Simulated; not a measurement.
# Sc6Os2B8, RPBE: a self-consistent calculation at fixed positions

Program: an electronic-structure code (development build), plane waves with its own PAW datasets. The cell is a known structure type with other elements put in, then strained and with its atoms displaced. It was generated, and needn't be a real material.

## Input

Lengths are in Å, energies in eV and positions fractional. Keys for the starting density, mixing and convergence are left out.

```yaml
crystal:
  lattice:
    - [0.000391, 4.417126, 0.051807]
    - [6.203038, -2.208005, -0.032873]
    - [1.683942, -0.074043, -6.502303]
  atoms:
    - { symbol: Sc, position: [0.517541, 0.014041, 0.985019] }
    - { symbol: Sc, position: [0.477791, 0.990743, 0.505412] }
    - { symbol: Sc, position: [0.199612, 0.385732, 0.898951] }
    - { symbol: Sc, position: [0.803843, 0.616098, 0.101737] }
    - { symbol: Sc, position: [0.203518, 0.390946, 0.405754] }
    - { symbol: Sc, position: [0.797971, 0.615696, 0.599034] }
    - { symbol: Os, position: [0.000867, 0.005262, 0.741086] }
    - { symbol: Os, position: [0.002226, 0.008067, 0.262231] }
    - { symbol: B, position: [0.795798, 0.251753, 0.688444] }
    - { symbol: B, position: [0.54019, 0.741615, 0.30873] }
    - { symbol: B, position: [0.197691, 0.736857, 0.305701] }
    - { symbol: B, position: [0.475475, 0.268583, 0.680793] }
    - { symbol: B, position: [0.529209, 0.73861, 0.80852] }
    - { symbol: B, position: [0.780119, 0.257826, 0.195732] }
    - { symbol: B, position: [0.47787, 0.260736, 0.186929] }
    - { symbol: B, position: [0.211341, 0.738182, 0.814912] }
kpoints:
  mp_grid: { grid: [4, 3, 3], shift: [0.0, 0.0, 0.5] }
magnetization:
  spin_polarized: false
scf:
  occupations: { method: fermi_dirac, width: 0.0403 }
  lower_state_search: "off"
hamiltonian:
  pseudopotentials: { kind: paw }
  xc: rpbe
basis:
  ecutwfc: 420
```

## Result

- Free energy: -36891.6438 eV per cell, -2305.7277 eV per atom (its zero depends on the PAW datasets)
- Energy extrapolated to zero smearing: -36891.6187 eV per cell
- Valence electrons: 122
- k-points at the start of the run: 19
- Spin: not polarised

Electrons near each atom are the smooth valence density's integral over a sphere (radii in Å: Sc 1.40, Os 1.40, B 1.15). The spheres may overlap, only waves up to 11 Å⁻¹ are summed, and the values aren't ionic charges.

| Atom | Electrons |
|---|---|
| Sc 1 | 10.14 |
| Sc 2 | 10.24 |
| Sc 3 | 10.10 |
| Sc 4 | 10.12 |
| Sc 5 | 10.16 |
| Sc 6 | 10.15 |
| Os 7 | 15.31 |
| Os 8 | 15.25 |
| B 9 | 3.62 |
| B 10 | 3.47 |
| B 11 | 3.44 |
| B 12 | 3.57 |
| B 13 | 3.61 |
| B 14 | 3.68 |
| B 15 | 3.69 |
| B 16 | 3.58 |

Long-wave Fourier components of the smooth valence density, as its integral over the cell times exp(-iG·r), in electrons:

| h k l | d, Å | Re | Im |
|---|---|---|---|
| 0 0 1 | 6.499 | -2.33 | 1.32 |
| 0 1 0 | 6.003 | 16.5 | -1.06 |
| 0 1 1 | 5.096 | -1.16 | 0.09 |
| 1 0 0 | 4.153 | 11.3 | -0.17 |
| 1 -1 0 | 4.137 | 14.0 | 0.28 |
| 0 1 -1 | 3.943 | -1.35 | -1.84 |
| 1 -1 -1 | 3.675 | -1.08 | 1.09 |
| 1 0 1 | 3.608 | -0.83 | 0.79 |
| 1 0 -1 | 3.400 | -1.48 | 2.56 |
| 1 -1 1 | 3.330 | -2.41 | -0.07 |
| 0 0 2 | 3.249 | -6.87 | 0.94 |
| 0 1 2 | 3.217 | -3.86 | 1.34 |
| 0 2 1 | 3.031 | -2.30 | -1.13 |
| 0 2 0 | 3.002 | 22.7 | -2.18 |

This state isn't known to be the ground state.
